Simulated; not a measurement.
# Dy2K2, PBE +U: a self-consistent calculation at fixed positions

Program: an electronic-structure code (development build), plane waves with its own PAW datasets. The cell is a known structure type with other elements put in, at an estimated volume. It was generated, and needn't be a real material.

## Input

Lengths are in Å, energies in eV and positions fractional. Keys for the starting density, mixing and convergence are left out.

```yaml
crystal:
  lattice:
    - [0.0, 4.62981232, 0.0]
    - [4.62981232, 0.0, 0.0]
    - [2.31490616, 2.31490616, -5.74932061]
  atoms:
    - { symbol: Dy, position: [0.0, 0.0, 0.0], spin: 5.0 }
    - { symbol: Dy, position: [0.75, 0.25, 0.5], spin: 5.0 }
    - { symbol: K, position: [0.5, 0.5, 0.0] }
    - { symbol: K, position: [0.25, 0.75, 0.5] }
kpoints:
  mp_grid: { grid: [4, 4, 3], shift: [0.0, 0.0, 0.5] }
magnetization:
  spin_polarized: true
scf:
  occupations: { method: gaussian, width: 0.0275 }
hamiltonian:
  pseudopotentials: { kind: paw }
  xc: pbe
  hubbard:
    projectors: all-electron-ortho-atomic
    sites: [{ species: Dy, l: f, u_eff: 6.37 }]
basis:
  ecutwfc: 420
```

## Result

- Free energy: -24280.9692 eV per cell, -6070.2423 eV per atom (its zero depends on the PAW datasets)
- Energy extrapolated to zero smearing: -24280.9682 eV per cell
- Valence electrons: 58
- k-points at the start of the run: 26 (the crystal's symmetry wasn't imposed)
- Spin: collinear
- Total spin moment of the cell: about 9.1 μB

Electrons near each atom are the smooth valence density's integral over a sphere (radii in Å: Dy 1.40, K 1.40). The spheres may overlap, only waves up to 11 Å⁻¹ are summed, and the values aren't ionic charges. The spin moments are the program's own, from other spheres that don't overlap.

| Atom | Electrons | Spin moment, μB |
|---|---|---|
| Dy 1 | 18.01 | 4.17 |
| Dy 2 | 18.01 | 4.17 |
| K 3 | 7.99 | 0.06 |
| K 4 | 7.99 | 0.06 |

Long-wave Fourier components of the smooth valence density, as its integral over the cell times exp(-iG·r), in electrons:

| h k l | d, Å | Re | Im |
|---|---|---|---|
| 0 1 0 | 4.295 | 9.09 | -9.09 |
| 0 1 1 | 4.295 | 9.09 | 9.09 |
| 1 0 0 | 4.295 | 9.09 | 9.09 |
| 1 0 1 | 4.295 | 9.09 | -9.09 |
| 0 1 2 | 2.952 | 7.65 | -7.65 |
| 0 1 -1 | 2.952 | 7.66 | 7.66 |
| 1 0 2 | 2.952 | 7.65 | 7.65 |
| 1 0 -1 | 2.952 | 7.66 | -7.66 |
| 0 0 2 | 2.875 | 34.4 | 0.00 |
| 1 1 0 | 2.845 | 34.0 | 0.00 |
| 1 1 2 | 2.845 | 34.0 | 0.00 |
| 1 -1 1 | 2.845 | 34.0 | 0.00 |
| 1 -1 -1 | 2.845 | 34.0 | 0.00 |
| 0 2 1 | 2.315 | 28.4 | 0.00 |

This state isn't known to be the ground state. An open f shell has many self-consistent states, and a run often ends in a higher one.
